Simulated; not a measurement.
# ReBr6K2, PBE: a self-consistent calculation at fixed positions

Program: an electronic-structure code (development build), plane waves with its own PAW datasets. The cell is disordered. It was generated, and needn't be a real material.

## Input

Lengths are in Å, energies in eV and positions fractional. Keys for the starting density, mixing and convergence are left out.

```yaml
crystal:
  lattice:
    - [6.533381, 1.726448, 0.222153]
    - [-0.818039, 7.059487, -0.751759]
    - [-0.186756, -0.843881, 6.213694]
  atoms:
    - { symbol: Re, position: [0.106887, 0.50556, 0.699608] }
    - { symbol: Br, position: [0.839567, 0.678113, 0.371748] }
    - { symbol: Br, position: [0.185145, 0.857787, 0.524229] }
    - { symbol: Br, position: [0.528312, 0.613885, 0.714717] }
    - { symbol: Br, position: [0.821622, 0.817475, 0.977998] }
    - { symbol: Br, position: [0.456376, 0.678183, 0.171615] }
    - { symbol: Br, position: [0.518128, 0.011061, 0.755984] }
    - { symbol: K, position: [0.750605, 0.192998, 0.415112] }
    - { symbol: K, position: [0.220759, 0.282078, 0.145234] }
kpoints:
  mp_grid: { grid: [3, 3, 3], shift: [0.0, 0.5, 0.5] }
magnetization:
  spin_polarized: false
scf:
  occupations: { method: fermi_dirac }
  lower_state_search: "off"
hamiltonian:
  pseudopotentials: { kind: paw }
  xc: pbe
basis:
  ecutwfc: 420
```

## Result

- Free energy: -30637.8816 eV per cell, -3404.2091 eV per atom (its zero depends on the PAW datasets)
- Energy extrapolated to zero smearing: -30637.6509 eV per cell
- Valence electrons: 75
- k-points at the start of the run: 14
- Spin: not polarised

Electrons near each atom are the smooth valence density's integral over a sphere (radii in Å: Re 1.40, Br 1.40, K 1.40). The spheres may overlap, only waves up to 11 Å⁻¹ are summed, and the values aren't ionic charges.

| Atom | Electrons |
|---|---|
| Re 1 | 12.98 |
| Br 2 | 5.95 |
| Br 3 | 5.94 |
| Br 4 | 5.98 |
| Br 5 | 6.00 |
| Br 6 | 5.98 |
| Br 7 | 6.03 |
| K 8 | 7.81 |
| K 9 | 7.81 |

Long-wave Fourier components of the smooth valence density, as the integral over the cell of the density times exp(-iG·r), in electrons:

| h k l | d, Å | Re | Im |
|---|---|---|---|
| 0 1 0 | 6.885 | -9.58 | 9.90 |
| 1 0 0 | 6.696 | 2.36 | -3.07 |
| 0 0 1 | 6.100 | -8.07 | 6.27 |
| 0 1 -1 | 5.203 | 6.93 | 5.88 |
| 1 1 0 | 5.161 | -11.3 | 6.55 |
| 1 0 1 | 4.513 | 0.32 | -1.78 |
| 1 -1 0 | 4.506 | -3.91 | 10.4 |
| 1 0 -1 | 4.505 | -10.2 | -3.39 |
| 1 1 -1 | 4.324 | -4.13 | 6.22 |
| 0 1 1 | 4.117 | -4.21 | -4.75 |
| 1 -1 1 | 3.922 | 11.5 | -7.10 |
| 1 1 1 | 3.642 | -14.1 | -6.48 |
| 0 2 0 | 3.443 | -3.32 | -5.49 |
| 1 -1 -1 | 3.386 | 16.0 | 14.5 |

This state isn't known to be the ground state.
